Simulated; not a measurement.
# Sb2Cl6, PBEsol: a self-consistent calculation at fixed positions

Program: an electronic-structure code (development build), plane waves with its own PAW datasets. The cell is a known structure type with other elements put in, at an estimated volume. It was generated, and needn't be a real material.

## Input

Lengths are in Å, energies in eV and positions fractional. Keys for the starting density, mixing and convergence are left out.

```yaml
crystal:
  lattice:
    - [2.978279, 4.488477, 0.0]
    - [2.978279, -4.488477, 0.0]
    - [0.0, 0.0, -8.736285]
  atoms:
    - { symbol: Sb, position: [0.2138, 0.7862, 0.75] }
    - { symbol: Sb, position: [0.7862, 0.2138, 0.25] }
    - { symbol: Cl, position: [0.6004, 0.7056, 0.75] }
    - { symbol: Cl, position: [0.7056, 0.6004, 0.25] }
    - { symbol: Cl, position: [0.0338, 0.4458, 0.9315] }
    - { symbol: Cl, position: [0.0338, 0.4458, 0.5685] }
    - { symbol: Cl, position: [0.4458, 0.0338, 0.0685] }
    - { symbol: Cl, position: [0.4458, 0.0338, 0.4315] }
kpoints:
  mp_grid: { grid: [4, 4, 2], shift: [0.0, 0.0, 0.0] }
magnetization:
  spin_polarized: false
scf:
  occupations: { method: fermi_dirac }
  lower_state_search: "off"
hamiltonian:
  pseudopotentials: { kind: paw }
  xc: pbesol
basis:
  ecutwfc: 420
```

## Result

- Free energy: -19186.8146 eV per cell, -2398.3518 eV per atom (its zero depends on the PAW datasets)
- Energy extrapolated to zero smearing: -19186.8146 eV per cell
- Valence electrons: 72
- k-points at the start of the run: 14
- Spin: not polarised

Electrons near each atom are the smooth valence density's integral over a sphere (radii in Å: Sb 1.40, Cl 1.28). The spheres may overlap, only waves up to 11 Å⁻¹ are summed, and the values aren't ionic charges.

| Atom | Electrons |
|---|---|
| Sb 1 | 13.13 |
| Sb 2 | 13.13 |
| Cl 3 | 6.26 |
| Cl 4 | 6.26 |
| Cl 5 | 6.24 |
| Cl 6 | 6.24 |
| Cl 7 | 6.24 |
| Cl 8 | 6.24 |

Long-wave Fourier components of the smooth valence density, as the integral over the cell of the density times exp(-iG·r), in electrons:

| h k l | d, Å | Re | Im |
|---|---|---|---|
| 0 1 0 | 4.963 | -0.33 | 2.50 |
| 1 0 0 | 4.963 | -0.33 | 2.50 |
| 1 -1 0 | 4.489 | -29.5 | 0.00 |
| 0 0 2 | 4.368 | -19.1 | 0.00 |
| 0 1 1 | 4.316 | -22.7 | -5.36 |
| 0 1 -1 | 4.316 | 22.7 | 5.36 |
| 1 0 1 | 4.316 | 22.7 | 5.36 |
| 1 0 -1 | 4.316 | -22.7 | -5.36 |
| 1 -1 1 | 3.992 | -0.79 | 0.00 |
| 1 -1 -1 | 3.992 | 0.79 | 0.00 |
| 0 1 2 | 3.279 | -0.01 | -8.70 |
| 0 1 -2 | 3.279 | -0.01 | -8.70 |
| 1 0 2 | 3.279 | -0.01 | -8.70 |
| 1 0 -2 | 3.279 | -0.01 | -8.70 |

This state isn't known to be the ground state.
